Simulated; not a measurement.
# Zn2Mo2Sb2, a composed functional: a self-consistent calculation at fixed positions

Program: an electronic-structure code (development build), plane waves with its own PAW datasets. The cell is a known structure type with other elements put in, at an estimated volume. It was generated, and needn't be a real material.

## Input

Lengths are in Å, energies in eV and positions fractional. Keys for the starting density, mixing and convergence are left out.

```yaml
crystal:
  lattice:
    - [4.36592981, 0.0, 0.0]
    - [0.0, 4.36592981, 0.0]
    - [0.0, 0.0, 7.44167795]
  atoms:
    - { symbol: Zn, position: [0.0, 0.0, 0.0] }
    - { symbol: Zn, position: [0.5, 0.5, 0.0] }
    - { symbol: Mo, position: [0.5, 0.0, 0.6456] }
    - { symbol: Mo, position: [0.0, 0.5, 0.3544] }
    - { symbol: Sb, position: [0.5, 0.0, 0.2001] }
    - { symbol: Sb, position: [0.0, 0.5, 0.7999] }
kpoints:
  mp_grid: { grid: [4, 4, 3], shift: [0.5, 0.5, 0.5] }
magnetization:
  spin_polarized: false
scf:
  occupations: { method: fermi_dirac }
  lower_state_search: "off"
hamiltonian:
  pseudopotentials: { kind: paw }
  xc: { exchange: { rpw86: 0.31, slater: 0.69 }, correlation: pbe }
basis:
  ecutwfc: 420
```

## Result

- Free energy: -28932.6831 eV per cell, -4822.1139 eV per atom (its zero depends on the PAW datasets)
- Energy extrapolated to zero smearing: -28932.5089 eV per cell
- Valence electrons: 82
- k-points at the start of the run: 6
- Spin: not polarised

Electrons near each atom are the smooth valence density's integral over a sphere (radii in Å: Zn 1.40, Mo 1.40, Sb 1.40). The spheres may overlap, only waves up to 11 Å⁻¹ are summed, and the values aren't ionic charges.

| Atom | Electrons |
|---|---|
| Zn 1 | 11.36 |
| Zn 2 | 11.36 |
| Mo 3 | 12.01 |
| Mo 4 | 12.01 |
| Sb 5 | 13.14 |
| Sb 6 | 13.14 |

Long-wave Fourier components of the smooth valence density, as its integral over the cell times exp(-iG·r), in electrons:

| h k l | d, Å | Re | Im |
|---|---|---|---|
| 0 0 1 | 7.442 | 15.3 | 0.00 |
| 0 1 1 | 3.766 | 0.00 | -5.07 |
| 0 1 -1 | 3.766 | 0.00 | 5.07 |
| 1 0 1 | 3.766 | 0.00 | 5.07 |
| 1 0 -1 | 3.766 | 0.00 | -5.07 |
| 0 0 2 | 3.721 | -2.68 | 0.00 |
| 1 1 0 | 3.087 | -16.7 | 0.00 |
| 1 -1 0 | 3.087 | -16.7 | 0.00 |
| 1 1 1 | 2.852 | 19.8 | 0.00 |
| 1 1 -1 | 2.852 | 19.8 | 0.00 |
| 1 -1 1 | 2.852 | 19.8 | 0.00 |
| 1 -1 -1 | 2.852 | 19.8 | 0.00 |
| 0 1 2 | 2.832 | 0.00 | -23.6 |
| 0 1 -2 | 2.832 | 0.00 | 23.6 |

This state isn't known to be the ground state.
